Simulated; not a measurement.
# Al2C2Mg, BLYP: a self-consistent calculation at fixed positions

Program: an electronic-structure code (development build), plane waves with its own PAW datasets. The cell is strained, with displaced atoms. It was generated, and needn't be a real material.

## Input

Lengths are in Å, energies in eV and positions fractional. Keys for the starting density, mixing and convergence are left out.

```yaml
crystal:
  lattice:
    - [3.437979, -0.017514, 0.002633]
    - [-1.734157, 2.953939, 0.020128]
    - [0.004536, 0.042655, 5.772598]
  atoms:
    - { symbol: Al, position: [0.313114, 0.665143, 0.369808] }
    - { symbol: Al, position: [0.676108, 0.334602, 0.619158] }
    - { symbol: C, position: [0.334456, 0.664308, 0.709653] }
    - { symbol: C, position: [0.671739, 0.346485, 0.271869] }
    - { symbol: Mg, position: [0.023852, 0.993776, 0.005795] }
kpoints:
  mp_grid: { grid: [6, 6, 3], shift: [0.0, 0.5, 0.0] }
magnetization:
  spin_polarized: false
scf:
  occupations: { method: gaussian, width: 0.0448 }
  lower_state_search: "off"
hamiltonian:
  pseudopotentials: { kind: paw }
  xc: blyp
basis:
  ecutwfc: 420
```

## Result

- Free energy: -3511.8452 eV per cell, -702.3690 eV per atom (its zero depends on the PAW datasets)
- Energy extrapolated to zero smearing: -3511.8452 eV per cell
- Valence electrons: 24
- k-points at the start of the run: 54
- Spin: not polarised

Electrons near each atom are the smooth valence density's integral over a sphere (radii in Å: Al 1.40, C 1.06, Mg 1.40). The spheres may overlap, only waves up to 11 Å⁻¹ are summed, and the values aren't ionic charges.

| Atom | Electrons |
|---|---|
| Al 1 | 3.19 |
| Al 2 | 3.14 |
| C 3 | 4.00 |
| C 4 | 4.00 |
| Mg 5 | 8.95 |

Long-wave Fourier components of the smooth valence density, as its integral over the cell times exp(-iG·r), in electrons:

| h k l | d, Å | Re | Im |
|---|---|---|---|
| 0 0 1 | 5.772 | 4.67 | -0.49 |
| 1 -1 0 | 2.982 | 3.90 | -1.39 |
| 1 0 0 | 2.956 | 4.06 | -1.02 |
| 0 1 0 | 2.945 | 3.75 | 0.38 |
| 0 0 2 | 2.886 | 2.45 | -1.06 |
| 1 -1 -1 | 2.656 | 10.8 | -1.22 |
| 1 -1 1 | 2.643 | 3.71 | -1.72 |
| 1 0 1 | 2.640 | 10.6 | -1.10 |
| 0 1 1 | 2.639 | 4.12 | -0.04 |
| 1 0 -1 | 2.622 | 3.85 | -0.50 |
| 0 1 -1 | 2.608 | 10.5 | 0.13 |
| 1 -1 -2 | 2.080 | 5.91 | -0.68 |
| 0 1 2 | 2.076 | 8.17 | -0.01 |
| 1 0 2 | 2.074 | 5.84 | -1.29 |

This state isn't known to be the ground state.
